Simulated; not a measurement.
# Ir4Sb4Se4, r2SCAN: a self-consistent calculation at fixed positions

Program: an electronic-structure code (development build), plane waves with its own PAW datasets. The cell is disordered. It was generated, and needn't be a real material.

## Input

Lengths are in Å, energies in eV and positions fractional. Keys for the starting density, mixing and convergence are left out.

```yaml
crystal:
  lattice:
    - [5.896186, 0.298672, 1.754633]
    - [0.794988, 6.776249, -0.300765]
    - [0.055577, -0.202698, 6.228942]
  atoms:
    - { symbol: Ir, position: [0.571952, 0.523071, 0.396325] }
    - { symbol: Ir, position: [0.573907, 0.921629, 0.778888] }
    - { symbol: Ir, position: [0.344149, 0.262381, 0.129938] }
    - { symbol: Ir, position: [0.830138, 0.114515, 0.021866] }
    - { symbol: Sb, position: [0.177349, 0.793108, 0.70455] }
    - { symbol: Sb, position: [0.018896, 0.609879, 0.367954] }
    - { symbol: Sb, position: [0.505864, 0.941297, 0.346476] }
    - { symbol: Sb, position: [0.924708, 0.506883, 0.957009] }
    - { symbol: Se, position: [0.187236, 0.902357, 0.130096] }
    - { symbol: Se, position: [0.481308, 0.549888, 0.862604] }
    - { symbol: Se, position: [0.257517, 0.293207, 0.590651] }
    - { symbol: Se, position: [0.945729, 0.089187, 0.542885] }
kpoints:
  mp_grid: { grid: [3, 3, 3], shift: [0.5, 0.5, 0.5] }
magnetization:
  spin_polarized: false
scf:
  occupations: { method: methfessel_paxton, width: 0.0223 }
  lower_state_search: "off"
hamiltonian:
  pseudopotentials: { kind: paw }
  xc: r2scan
basis:
  ecutwfc: 500
```

## Result

- Free energy: -95694.9422 eV per cell, -7974.5785 eV per atom (its zero depends on the PAW datasets)
- Energy extrapolated to zero smearing: -95694.9422 eV per cell
- Valence electrons: 192
- k-points at the start of the run: 14
- Spin: not polarised

Electrons near each atom are the smooth valence density's integral over a sphere (radii in Å: Ir 1.40, Sb 1.40, Se 1.40). The spheres may overlap, only waves up to 11 Å⁻¹ are summed, and the values aren't ionic charges.

| Atom | Electrons |
|---|---|
| Ir 1 | 15.74 |
| Ir 2 | 15.76 |
| Ir 3 | 15.75 |
| Ir 4 | 15.73 |
| Sb 5 | 13.22 |
| Sb 6 | 13.12 |
| Sb 7 | 13.11 |
| Sb 8 | 13.06 |
| Se 9 | 15.16 |
| Se 10 | 14.98 |
| Se 11 | 15.07 |
| Se 12 | 15.00 |

Long-wave Fourier components of the smooth valence density, as the integral over the cell of the density times exp(-iG·r), in electrons:

| h k l | d, Å | Re | Im |
|---|---|---|---|
| 0 1 0 | 6.702 | 7.54 | 1.64 |
| 0 0 1 | 5.915 | 1.70 | 0.53 |
| 1 0 0 | 5.798 | -6.55 | -17.1 |
| 1 0 1 | 4.973 | -3.31 | 4.85 |
| 1 1 0 | 4.829 | 6.37 | -1.50 |
| 0 1 -1 | 4.738 | 8.04 | -3.25 |
| 0 1 1 | 4.183 | -5.24 | -2.34 |
| 1 1 1 | 4.087 | 6.45 | 6.98 |
| 1 -1 0 | 4.045 | 5.29 | 4.08 |
| 1 -1 1 | 3.907 | -37.4 | -3.50 |
| 1 0 -1 | 3.622 | 1.32 | 7.82 |
| 1 1 -1 | 3.469 | 6.25 | -6.47 |
| 0 2 0 | 3.351 | 25.8 | -2.44 |
| 1 2 0 | 3.154 | 18.5 | 10.7 |

This state isn't known to be the ground state.
